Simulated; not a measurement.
# Pt3CoZr4Ge4, a composed functional: a self-consistent calculation at fixed positions

Program: an electronic-structure code (development build), plane waves with its own PAW datasets. The cell is a crystal's, with a point defect. It was generated, and needn't be a real material.

## Input

Lengths are in Å, energies in eV and positions fractional. Keys for the starting density, mixing and convergence are left out.

```yaml
crystal:
  lattice:
    - [6.489991, -0.089215, 0.018473]
    - [-0.053266, 3.776164, -0.072105]
    - [0.021267, -0.139029, 7.605849]
  atoms:
    - { symbol: Pt, position: [0.166927, 0.263881, 0.058235] }
    - { symbol: Co, position: [0.344132, 0.763317, 0.574617] }
    - { symbol: Pt, position: [0.64431, 0.21184, 0.433452] }
    - { symbol: Pt, position: [0.86336, 0.722245, 0.927637] }
    - { symbol: Zr, position: [0.019133, 0.239373, 0.69454] }
    - { symbol: Zr, position: [0.480426, 0.747887, 0.174144] }
    - { symbol: Zr, position: [0.526876, 0.245342, 0.818656] }
    - { symbol: Zr, position: [0.979361, 0.767957, 0.326727] }
    - { symbol: Ge, position: [0.250755, 0.256534, 0.369098] }
    - { symbol: Ge, position: [0.231883, 0.725288, 0.86447] }
    - { symbol: Ge, position: [0.732885, 0.249598, 0.117248] }
    - { symbol: Ge, position: [0.734675, 0.752855, 0.628928] }
kpoints:
  mp_grid: { grid: [3, 5, 3], shift: [0.5, 0.0, 0.0] }
magnetization:
  spin_polarized: false
scf:
  occupations: { method: fermi_dirac }
  lower_state_search: "off"
hamiltonian:
  pseudopotentials: { kind: paw }
  xc: { exchange: { pbe: 0.51, slater: 0.49 }, correlation: pbe }
basis:
  ecutwfc: 420
```

## Result

- Free energy: -75512.4202 eV per cell, -6292.7017 eV per atom (its zero depends on the PAW datasets)
- Energy extrapolated to zero smearing: -75512.3307 eV per cell
- Valence electrons: 175
- k-points at the start of the run: 23
- Spin: not polarised

Electrons near each atom are the smooth valence density's integral over a sphere (radii in Å: Pt 1.40, Co 1.39, Zr 1.40, Ge 1.40). The spheres may overlap, only waves up to 11 Å⁻¹ are summed, and the values aren't ionic charges.

| Atom | Electrons |
|---|---|
| Pt 1 | 17.35 |
| Co 2 | 16.86 |
| Pt 3 | 17.29 |
| Pt 4 | 17.41 |
| Zr 5 | 10.30 |
| Zr 6 | 10.31 |
| Zr 7 | 10.26 |
| Zr 8 | 10.17 |
| Ge 9 | 13.58 |
| Ge 10 | 13.90 |
| Ge 11 | 13.69 |
| Ge 12 | 13.74 |

Long-wave Fourier components of the smooth valence density, as its integral over the cell times exp(-iG·r), in electrons:

| h k l | d, Å | Re | Im |
|---|---|---|---|
| 0 0 1 | 7.602 | 1.90 | 3.66 |
| 1 0 0 | 6.488 | -1.43 | -1.84 |
| 1 0 1 | 4.947 | 17.2 | 2.48 |
| 1 0 -1 | 4.923 | 16.9 | -3.45 |
| 0 0 2 | 3.801 | 13.6 | 0.78 |
| 0 1 0 | 3.773 | 0.44 | 1.06 |
| 0 1 -1 | 3.431 | 17.7 | -1.34 |
| 0 1 1 | 3.331 | -33.2 | -5.35 |
| 1 -1 0 | 3.302 | -4.44 | 0.28 |
| 1 0 2 | 3.287 | 7.10 | 7.50 |
| 1 0 -2 | 3.273 | -9.28 | -7.42 |
| 2 0 0 | 3.244 | -30.2 | -4.44 |
| 1 1 0 | 3.223 | -2.11 | 5.43 |
| 1 -1 1 | 3.068 | 4.78 | -6.51 |

This state isn't known to be the ground state.
